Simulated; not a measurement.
# CaMgC2O5, r2SCAN: a self-consistent calculation at fixed positions

Program: an electronic-structure code (development build), plane waves with its own PAW datasets. The cell is a crystal's, with a point defect. It was generated, and needn't be a real material.

## Input

Lengths are in Å, energies in eV and positions fractional. Keys for the starting density, mixing and convergence are left out.

```yaml
crystal:
  lattice:
    - [4.835756, -0.003999, 0.019492]
    - [-2.421342, 4.166559, -0.02238]
    - [-2.397403, 1.373994, 5.323086]
  atoms:
    - { symbol: Ca, position: [0.024414, 0.988503, 0.016867] }
    - { symbol: Mg, position: [0.514665, 0.517057, 0.486394] }
    - { symbol: C, position: [0.271625, 0.743546, 0.744761] }
    - { symbol: C, position: [0.740197, 0.214176, 0.2682] }
    - { symbol: O, position: [0.312109, 0.05145, 0.749942] }
    - { symbol: O, position: [0.98036, 0.502313, 0.750077] }
    - { symbol: O, position: [0.491917, 0.266111, 0.268996] }
    - { symbol: O, position: [0.742772, 0.981682, 0.267549] }
    - { symbol: O, position: [0.05473, 0.506343, 0.294171] }
kpoints:
  mp_grid: { grid: [5, 5, 4], shift: [0.0, 0.5, 0.0] }
magnetization:
  spin_polarized: false
scf:
  occupations: { method: fermi_dirac }
  lower_state_search: "off"
hamiltonian:
  pseudopotentials: { kind: paw }
  xc: r2scan
basis:
  ecutwfc: 500
```

## Result

- Free energy: -7097.6590 eV per cell, -788.6288 eV per atom (its zero depends on the PAW datasets)
- Energy extrapolated to zero smearing: -7097.6590 eV per cell
- Valence electrons: 58
- k-points at the start of the run: 51
- Spin: not polarised

Electrons near each atom are the smooth valence density's integral over a sphere (radii in Å: Ca 1.40, Mg 1.40, C 1.06, O 0.95). The spheres may overlap, only waves up to 11 Å⁻¹ are summed, and the values aren't ionic charges.

| Atom | Electrons |
|---|---|
| Ca 1 | 8.52 |
| Mg 2 | 9.29 |
| C 3 | 4.61 |
| C 4 | 5.94 |
| O 5 | 5.83 |
| O 6 | 5.94 |
| O 7 | 5.95 |
| O 8 | 6.27 |
| O 9 | 5.83 |

Long-wave Fourier components of the smooth valence density, as its integral over the cell times exp(-iG·r), in electrons:

| h k l | d, Å | Re | Im |
|---|---|---|---|
| 0 0 1 | 5.337 | -3.95 | -6.55 |
| 1 0 0 | 4.047 | 0.94 | -1.62 |
| 1 -1 -1 | 4.039 | -6.55 | 1.26 |
| 0 1 0 | 4.036 | -1.45 | -4.33 |
| 1 -1 0 | 3.724 | 0.13 | -4.54 |
| 1 0 -1 | 3.699 | 1.42 | -5.16 |
| 0 1 1 | 3.685 | 7.42 | -0.13 |
| 1 0 1 | 2.896 | 21.7 | 1.28 |
| 0 1 -1 | 2.895 | 19.1 | 0.61 |
| 1 -1 -2 | 2.878 | 23.9 | 4.08 |
| 0 0 2 | 2.668 | -12.0 | 4.45 |
| 1 -1 1 | 2.555 | 4.76 | -4.08 |
| 1 0 -2 | 2.537 | -1.99 | 1.72 |
| 0 1 2 | 2.531 | -0.73 | 1.86 |

This state isn't known to be the ground state.
